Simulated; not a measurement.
# Se4LiCdCu2, r2SCAN +U with spin-orbit coupling: a self-consistent calculation at fixed positions

Program: an electronic-structure code (development build), plane waves with its own PAW datasets. The cell is a known structure type with other elements put in, at an estimated volume. It was generated, and needn't be a real material.

## Input

Lengths are in Å, energies in eV and positions fractional. Keys for the starting density, mixing and convergence are left out.

```yaml
crystal:
  lattice:
    - [0.0, 5.771706, 0.0]
    - [5.771706, 0.0, 0.0]
    - [2.885853, 2.885853, -5.641356]
  atoms:
    - { symbol: Se, position: [0.39975, 0.39975, 0.7247] }
    - { symbol: Se, position: [0.60025, 0.12445, 0.2753] }
    - { symbol: Se, position: [0.87555, 0.87555, 0.7247] }
    - { symbol: Se, position: [0.12445, 0.60025, 0.2753] }
    - { symbol: Li, position: [0.5, 0.5, 0.0] }
    - { symbol: Cd, position: [0.0, 0.0, 0.0] }
    - { symbol: Cu, position: [0.75, 0.25, 0.5], spin: 1, spin_axis: [0.41446, 0.41446, -0.81021] }
    - { symbol: Cu, position: [0.25, 0.75, 0.5], spin: 1, spin_axis: [0.41446, 0.41446, -0.81021] }
kpoints:
  mp_grid: { grid: [4, 4, 3], shift: [0.5, 0.5, 0.0] }
magnetization:
  noncollinear: true
  spin_orbit: true
scf:
  occupations: { method: fermi_dirac }
hamiltonian:
  pseudopotentials: { kind: paw_fr }
  xc: r2scan
  hubbard:
    projectors: all-electron-ortho-atomic
    sites: [{ species: Cu, l: d, u_eff: 5.19 }]
basis:
  ecutwfc: 500
```

## Result

- Free energy: -43625.5094 eV per cell, -5453.1887 eV per atom (its zero depends on the PAW datasets)
- Energy extrapolated to zero smearing: -43625.4118 eV per cell
- Valence electrons: 125
- k-points at the start of the run: 26
- Spin: spinor wavefunctions, with every site's spin moment under 0.01 μB

Electrons near each atom are the smooth valence density's integral over a sphere (radii in Å: Se 1.40, Li 1.40, Cd 1.40, Cu 1.40). The spheres may overlap, only waves up to 11 Å⁻¹ are summed, and the values aren't ionic charges.

| Atom | Electrons |
|---|---|
| Se 1 | 15.00 |
| Se 2 | 15.00 |
| Se 3 | 15.00 |
| Se 4 | 15.00 |
| Li 5 | 2.88 |
| Cd 6 | 18.70 |
| Cu 7 | 18.59 |
| Cu 8 | 18.59 |

Eigenvalues of the Hubbard occupation matrices (spin and orbital together):

- Cu 7 3d: 0.95 0.95 0.97 0.97 0.97 0.97 0.99 0.99 0.99 0.99
- Cu 8 3d: 0.95 0.95 0.97 0.97 0.97 0.97 0.99 0.99 0.99 0.99

Long-wave Fourier components of the smooth valence density, as its integral over the cell times exp(-iG·r), in electrons:

| h k l | d, Å | Re | Im |
|---|---|---|---|
| 0 0 1 | 5.641 | -23.9 | 0.00 |
| 0 1 0 | 5.138 | 12.0 | 0.00 |
| 0 1 1 | 5.138 | 12.0 | 0.00 |
| 1 0 0 | 5.138 | 12.0 | 0.00 |
| 1 0 1 | 5.138 | 12.0 | 0.00 |
| 1 1 1 | 4.081 | -14.2 | 0.00 |
| 1 -1 0 | 4.081 | -14.2 | 0.00 |
| 1 1 0 | 3.307 | 46.5 | 45.3 |
| 1 1 2 | 3.307 | 46.5 | -45.3 |
| 1 -1 1 | 3.307 | 46.5 | 45.3 |
| 1 -1 -1 | 3.307 | 46.5 | -45.3 |
| 0 1 2 | 3.151 | 14.9 | 0.00 |
| 0 1 -1 | 3.151 | 14.9 | 0.00 |
| 1 0 2 | 3.151 | 14.9 | 0.00 |

This state isn't known to be the ground state.
